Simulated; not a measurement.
# Cu2Na2Te2, r2SCAN: a self-consistent calculation at fixed positions

Program: an electronic-structure code (development build), plane waves with its own PAW datasets. The cell is a slab in vacuum. It was generated, and needn't be a real material.

## Input

Lengths are in Å, energies in eV and positions fractional. Keys for the starting density, mixing and convergence are left out.

```yaml
crystal:
  lattice:
    - [7.113321, 0.0, 0.0]
    - [0.001533, 4.479201, 0.0]
    - [0.0, 0.0, 16.435604]
  atoms:
    - { symbol: Cu, position: [0.503551, 0.753362, 0.068141], spin: 1.0 }
    - { symbol: Cu, position: [0.481329, 0.246323, 0.199694], spin: 1.0 }
    - { symbol: Na, position: [0.169569, 0.247718, 0.064866] }
    - { symbol: Na, position: [0.818382, 0.772521, 0.196725] }
    - { symbol: Te, position: [0.72039, 0.248268, 0.064132] }
    - { symbol: Te, position: [0.273522, 0.702183, 0.202449] }
kpoints:
  mp_grid: { grid: [3, 4, 1], shift: [0.5, 0.5, 0.0] }
magnetization:
  spin_polarized: true
scf:
  occupations: { method: methfessel_paxton, width: 0.0396 }
hamiltonian:
  pseudopotentials: { kind: paw }
  xc: r2scan
basis:
  ecutwfc: 500
```

## Result

- Free energy: -30230.7565 eV per cell, -5038.4594 eV per atom (its zero depends on the PAW datasets)
- Energy extrapolated to zero smearing: -30230.7565 eV per cell
- Valence electrons: 88
- k-points at the start of the run: 6
- Spin: collinear, with every site's spin moment under 0.01 μB

Electrons near each atom are the smooth valence density's integral over a sphere (radii in Å: Cu 1.40, Na 1.40, Te 1.40). The spheres may overlap, only waves up to 11 Å⁻¹ are summed, and the values aren't ionic charges.

| Atom | Electrons |
|---|---|
| Cu 1 | 18.27 |
| Cu 2 | 18.32 |
| Na 3 | 8.20 |
| Na 4 | 8.19 |
| Te 5 | 14.12 |
| Te 6 | 14.14 |

Long-wave Fourier components of the smooth valence density, as its integral over the cell times exp(-iG·r), in electrons:

| h k l | d, Å | Re | Im |
|---|---|---|---|
| 0 0 1 | 16.436 | 53.0 | -58.7 |
| 0 0 2 | 8.218 | -5.58 | -55.0 |
| 1 0 0 | 7.113 | -33.3 | -1.51 |
| 1 0 1 | 6.528 | -25.8 | 27.0 |
| 1 0 -1 | 6.528 | -14.3 | -18.0 |
| 0 0 3 | 5.479 | -19.1 | -14.0 |
| 1 0 2 | 5.378 | 3.06 | 33.1 |
| 1 0 -2 | 5.378 | 1.90 | -9.48 |
| 0 1 0 | 4.479 | -1.64 | -0.64 |
| 1 0 3 | 4.340 | 18.2 | 12.9 |
| 1 0 -3 | 4.340 | -2.52 | 1.82 |
| 0 1 1 | 4.322 | 1.41 | -0.40 |
| 0 1 -1 | 4.322 | -1.52 | -4.12 |
| 0 0 4 | 4.109 | 7.46 | -1.55 |

This state isn't known to be the ground state.
